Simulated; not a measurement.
# Pd2CeGa3, r2SCAN: a self-consistent calculation at fixed positions

Program: an electronic-structure code (development build), plane waves with its own PAW datasets. The cell matches entry 1527129 of the Crystallography Open Database, at 1.041 times its volume per atom.

## Input

Lengths are in Å, energies in eV and positions fractional. Keys for the starting density, mixing and convergence are left out.

```yaml
crystal:
  lattice:
    - [5.469058, 0.0, 0.0]
    - [-2.734529, 4.736347, 0.0]
    - [0.0, 0.0, 4.310994]
  atoms:
    - { symbol: Pd, position: [0.3333, 0.6667, 0.0] }
    - { symbol: Pd, position: [0.6666, 0.3333, 0.0] }
    - { symbol: Ce, position: [0.0, 0.0, 0.0] }
    - { symbol: Ga, position: [0.5, 0.0, 0.5] }
    - { symbol: Ga, position: [0.5, 0.5, 0.5] }
    - { symbol: Ga, position: [0.0, 0.5, 0.5] }
kpoints:
  mp_grid: { grid: [4, 4, 4], shift: [0.0, 0.0, 0.0] }
magnetization:
  spin_polarized: false
scf:
  occupations: { method: fermi_dirac }
  lower_state_search: standard
hamiltonian:
  pseudopotentials: { kind: paw }
  xc: r2scan
basis:
  ecutwfc: 500
```

## Result

- Free energy: -31936.3863 eV per cell, -5322.7310 eV per atom (its zero depends on the PAW datasets)
- Energy extrapolated to zero smearing: -31936.2774 eV per cell
- Valence electrons: 87
- k-points at the start of the run: 21
- Spin: not polarised

Electrons near each atom are the smooth valence density's integral over a sphere (radii in Å: Pd 1.40, Ce 1.40, Ga 1.40). The spheres may overlap, only waves up to 11 Å⁻¹ are summed, and the values aren't ionic charges.

| Atom | Electrons |
|---|---|
| Pd 1 | 17.46 |
| Pd 2 | 17.46 |
| Ce 3 | 9.14 |
| Ga 4 | 12.13 |
| Ga 5 | 12.12 |
| Ga 6 | 12.12 |

Long-wave Fourier components of the smooth valence density, as its integral over the cell times exp(-iG·r), in electrons:

| h k l | d, Å | Re | Im |
|---|---|---|---|
| 0 1 0 | 4.736 | -18.2 | 0.00 |
| 1 0 0 | 4.736 | -18.2 | 0.00 |
| 1 -1 0 | 4.736 | -18.2 | 0.00 |
| 0 0 1 | 4.311 | 4.14 | 0.00 |
| 0 1 1 | 3.188 | 2.10 | 0.00 |
| 0 1 -1 | 3.188 | 2.10 | 0.00 |
| 1 0 1 | 3.188 | 2.09 | 0.00 |
| 1 0 -1 | 3.188 | 2.09 | 0.00 |
| 1 -1 1 | 3.188 | 2.09 | 0.00 |
| 1 -1 -1 | 3.188 | 2.09 | 0.00 |
| 1 1 0 | 2.735 | 16.6 | 0.01 |
| 1 -2 0 | 2.735 | 16.6 | 0.01 |
| 2 -1 0 | 2.735 | 16.6 | 0.01 |
| 0 2 0 | 2.368 | 16.9 | 0.00 |

This state isn't known to be the ground state.
